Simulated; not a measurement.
# Ba2BiDyO6, a composed functional: a self-consistent calculation at fixed positions

Program: an electronic-structure code (development build), plane waves with its own PAW datasets. The cell is a slab in vacuum. It was generated, and needn't be a real material.

## Input

Lengths are in Å, energies in eV and positions fractional. Keys for the starting density, mixing and convergence are left out.

```yaml
crystal:
  lattice:
    - [5.911178, 0.0, 0.0]
    - [3.094881, -5.044896, 0.0]
    - [0.0, 0.0, 20.78559038]
  atoms:
    - { symbol: Ba, position: [0.340177, 0.360407, 0.46665512] }
    - { symbol: Ba, position: [0.998837, 0.017494, 0.58260831] }
    - { symbol: Bi, position: [0.052381, 0.036815, 0.40893715] }
    - { symbol: Dy, position: [0.686731, 0.721339, 0.52682999], spin: 5.0 }
    - { symbol: O, position: [0.869981, 0.393153, 0.44948641] }
    - { symbol: O, position: [0.51277, 0.520707, 0.58830192] }
    - { symbol: O, position: [0.564834, 0.01155, 0.58790116] }
    - { symbol: O, position: [0.82945, 0.916736, 0.45847893] }
    - { symbol: O, position: [0.393148, 0.857988, 0.45882343] }
    - { symbol: O, position: [0.058691, 0.560378, 0.59106286] }
kpoints:
  mp_grid: { grid: [4, 4, 1], shift: [0.5, 0.0, 0.0] }
magnetization:
  spin_polarized: true
scf:
  occupations: { method: fermi_dirac }
hamiltonian:
  pseudopotentials: { kind: paw }
  xc: { exchange: rpw86, correlation: vwn5 }
efield:
  axis: 3
  dipole_correction: true
basis:
  ecutwfc: 420
```

## Result

- Free energy: -38960.5140 eV per cell, -3896.0514 eV per atom (its zero depends on the PAW datasets)
- Energy extrapolated to zero smearing: -38960.4799 eV per cell
- Valence electrons: 91
- k-points at the start of the run: 8
- Spin: collinear
- Total spin moment of the cell: about 4.9 μB

Electrons near each atom are the smooth valence density's integral over a sphere (radii in Å: Ba 1.40, Bi 1.40, Dy 1.40, O 0.95). The spheres may overlap, only waves up to 11 Å⁻¹ are summed, and the values aren't ionic charges. The spin moments are the program's own, from other spheres that don't overlap.

| Atom | Electrons | Spin moment, μB |
|---|---|---|
| Ba 1 | 7.37 | 0.00 |
| Ba 2 | 7.38 | 0.00 |
| Bi 3 | 13.19 | 0.00 |
| Dy 4 | 18.30 | 4.91 |
| O 5 | 5.73 | 0.03 |
| O 6 | 5.45 | -0.27 |
| O 7 | 5.63 | 0.26 |
| O 8 | 5.73 | 0.02 |
| O 9 | 5.80 | 0.03 |
| O 10 | 5.46 | -0.33 |

Long-wave Fourier components of the smooth valence density, as its integral over the cell times exp(-iG·r), in electrons:

| h k l | d, Å | Re | Im |
|---|---|---|---|
| 0 0 1 | 20.786 | -82.2 | 2.86 |
| 0 0 2 | 10.393 | 59.2 | -4.34 |
| 0 0 3 | 6.928 | -29.8 | 3.57 |
| 0 0 4 | 5.196 | 3.24 | -0.56 |
| 1 1 0 | 5.161 | -3.85 | -9.91 |
| 0 1 0 | 5.045 | 9.22 | 13.9 |
| 1 0 0 | 5.039 | 4.00 | 12.2 |
| 1 1 1 | 5.009 | 0.56 | 3.54 |
| 1 1 -1 | 5.009 | 10.3 | 15.1 |
| 0 1 1 | 4.903 | -12.6 | -20.0 |
| 0 1 -1 | 4.903 | -2.23 | -7.59 |
| 1 0 1 | 4.897 | -6.35 | -19.1 |
| 1 0 -1 | 4.897 | 1.99 | -5.60 |
| 1 1 2 | 4.623 | -1.67 | 1.99 |

This state isn't known to be the ground state. An open f shell has many self-consistent states, and a run often ends in a higher one.
